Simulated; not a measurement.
# La3Pd9, r2SCAN: a self-consistent calculation at fixed positions

Program: an electronic-structure code (development build), plane waves with its own PAW datasets. The cell is a slab in vacuum. It was generated, and needn't be a real material.

## Input

Lengths are in Å, energies in eV and positions fractional. Keys for the starting density, mixing and convergence are left out.

```yaml
crystal:
  lattice:
    - [4.110309, 0.0, 0.0]
    - [0.181494, -4.269756, 0.0]
    - [0.0, 0.0, 27.83918538]
  atoms:
    - { symbol: La, position: [0.97762, 0.992899, 0.385883] }
    - { symbol: La, position: [0.019668, 0.031238, 0.53959424] }
    - { symbol: La, position: [0.061739, 0.020818, 0.68965324] }
    - { symbol: Pd, position: [0.525226, 0.498494, 0.38379165] }
    - { symbol: Pd, position: [0.51154, 0.510359, 0.53705654] }
    - { symbol: Pd, position: [0.554794, 0.509121, 0.69467497] }
    - { symbol: Pd, position: [0.463328, 0.99649, 0.30532503] }
    - { symbol: Pd, position: [0.485565, 0.002, 0.4584298] }
    - { symbol: Pd, position: [0.565038, 0.956692, 0.61056852] }
    - { symbol: Pd, position: [0.008311, 0.478864, 0.30597801] }
    - { symbol: Pd, position: [0.058285, 0.460945, 0.46184412] }
    - { symbol: Pd, position: [0.035263, 0.508784, 0.62277847] }
kpoints:
  mp_grid: { grid: [5, 4, 1], shift: [0.0, 0.0, 0.0] }
magnetization:
  spin_polarized: false
scf:
  occupations: { method: fermi_dirac, width: 0.0254 }
  lower_state_search: "off"
hamiltonian:
  pseudopotentials: { kind: paw }
  xc: r2scan
efield:
  axis: 3
  dipole_correction: true
basis:
  ecutwfc: 500
```

## Result

- Free energy: -81671.0596 eV per cell, -6805.9216 eV per atom (its zero depends on the PAW datasets)
- Energy extrapolated to zero smearing: -81671.0527 eV per cell
- Valence electrons: 195
- k-points at the start of the run: 11
- Spin: not polarised

Electrons near each atom are the smooth valence density's integral over a sphere (radii in Å: La 1.40, Pd 1.40). The spheres may overlap, only waves up to 11 Å⁻¹ are summed, and the values aren't ionic charges.

| Atom | Electrons |
|---|---|
| La 1 | 8.37 |
| La 2 | 8.37 |
| La 3 | 8.30 |
| Pd 4 | 17.31 |
| Pd 5 | 17.32 |
| Pd 6 | 17.32 |
| Pd 7 | 17.12 |
| Pd 8 | 17.37 |
| Pd 9 | 17.37 |
| Pd 10 | 17.12 |
| Pd 11 | 17.36 |
| Pd 12 | 17.35 |

Long-wave Fourier components of the smooth valence density, as its integral over the cell times exp(-iG·r), in electrons:

| h k l | d, Å | Re | Im |
|---|---|---|---|
| 0 0 1 | 27.839 | -133 | -3.95 |
| 0 0 2 | 13.920 | 14.8 | 1.16 |
| 0 0 3 | 9.280 | 43.4 | 4.11 |
| 0 0 4 | 6.960 | -15.1 | -1.14 |
| 0 0 5 | 5.568 | -24.9 | -11.9 |
| 0 0 6 | 4.640 | 15.6 | 22.9 |
| 0 1 0 | 4.270 | -24.4 | -0.78 |
| 0 1 1 | 4.220 | 10.6 | -5.09 |
| 0 1 -1 | 4.220 | 21.0 | 6.70 |
| 1 0 0 | 4.107 | -23.5 | -1.91 |
| 0 1 2 | 4.082 | 7.41 | 0.23 |
| 0 1 -2 | 4.082 | -6.35 | -3.41 |
| 1 0 1 | 4.063 | 9.79 | -0.27 |
| 1 0 -1 | 4.063 | 23.9 | 4.38 |

This state isn't known to be the ground state.
